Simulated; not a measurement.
# Ga3B, r2SCAN: a self-consistent calculation at fixed positions

Program: an electronic-structure code (development build), plane waves with its own PAW datasets. The cell is a known structure type with other elements put in, then strained and with its atoms displaced. It was generated, and needn't be a real material.

## Input

Lengths are in Å, energies in eV and positions fractional. Keys for the starting density, mixing and convergence are left out.

```yaml
crystal:
  lattice:
    - [-0.004462, 3.698616, -0.010434]
    - [3.632202, -0.004462, 0.007066]
    - [1.805762, 1.85905, -4.210434]
  atoms:
    - { symbol: Ga, position: [0.512129, 0.482483, 0.001862] }
    - { symbol: Ga, position: [0.74714, 0.250509, 0.494877] }
    - { symbol: Ga, position: [0.265055, 0.738747, 0.506878] }
    - { symbol: B, position: [0.998548, 0.997127, 0.987807] }
kpoints:
  mp_grid: { grid: [5, 5, 4], shift: [0.0, 0.0, 0.0] }
magnetization:
  spin_polarized: false
scf:
  occupations: { method: tetrahedron }
  lower_state_search: "off"
hamiltonian:
  pseudopotentials: { kind: paw }
  xc: r2scan
basis:
  ecutwfc: 500
```

## Result

- Free energy: -11524.0207 eV per cell, -2881.0052 eV per atom (its zero depends on the PAW datasets)
- Valence electrons: 42
- k-points at the start of the run: 51
- Spin: not polarised

Electrons near each atom are the smooth valence density's integral over a sphere (radii in Å: Ga 1.40, B 1.15). The spheres may overlap, only waves up to 11 Å⁻¹ are summed, and the values aren't ionic charges.

| Atom | Electrons |
|---|---|
| Ga 1 | 12.06 |
| Ga 2 | 12.20 |
| Ga 3 | 12.19 |
| B 4 | 2.34 |

Long-wave Fourier components of the smooth valence density, as its integral over the cell times exp(-iG·r), in electrons:

| h k l | d, Å | Re | Im |
|---|---|---|---|
| 0 0 1 | 4.209 | -8.57 | 0.14 |
| 1 0 1 | 3.393 | -6.23 | 0.90 |
| 1 0 0 | 3.379 | -9.13 | 0.79 |
| 0 1 0 | 3.340 | -8.69 | -1.05 |
| 0 1 1 | 3.330 | -8.01 | -0.80 |
| 1 -1 0 | 2.595 | -7.37 | -0.36 |
| 1 1 1 | 2.588 | -7.33 | 0.45 |
| 1 0 2 | 2.241 | -8.87 | 0.95 |
| 1 0 -1 | 2.229 | -6.58 | 0.44 |
| 0 1 -1 | 2.225 | -5.71 | -0.90 |
| 0 1 2 | 2.216 | -6.28 | -0.53 |
| 1 -1 1 | 2.215 | 22.7 | -2.58 |
| 1 1 2 | 2.206 | 22.9 | -0.05 |
| 1 1 0 | 2.204 | 22.9 | 0.20 |

This state isn't known to be the ground state.
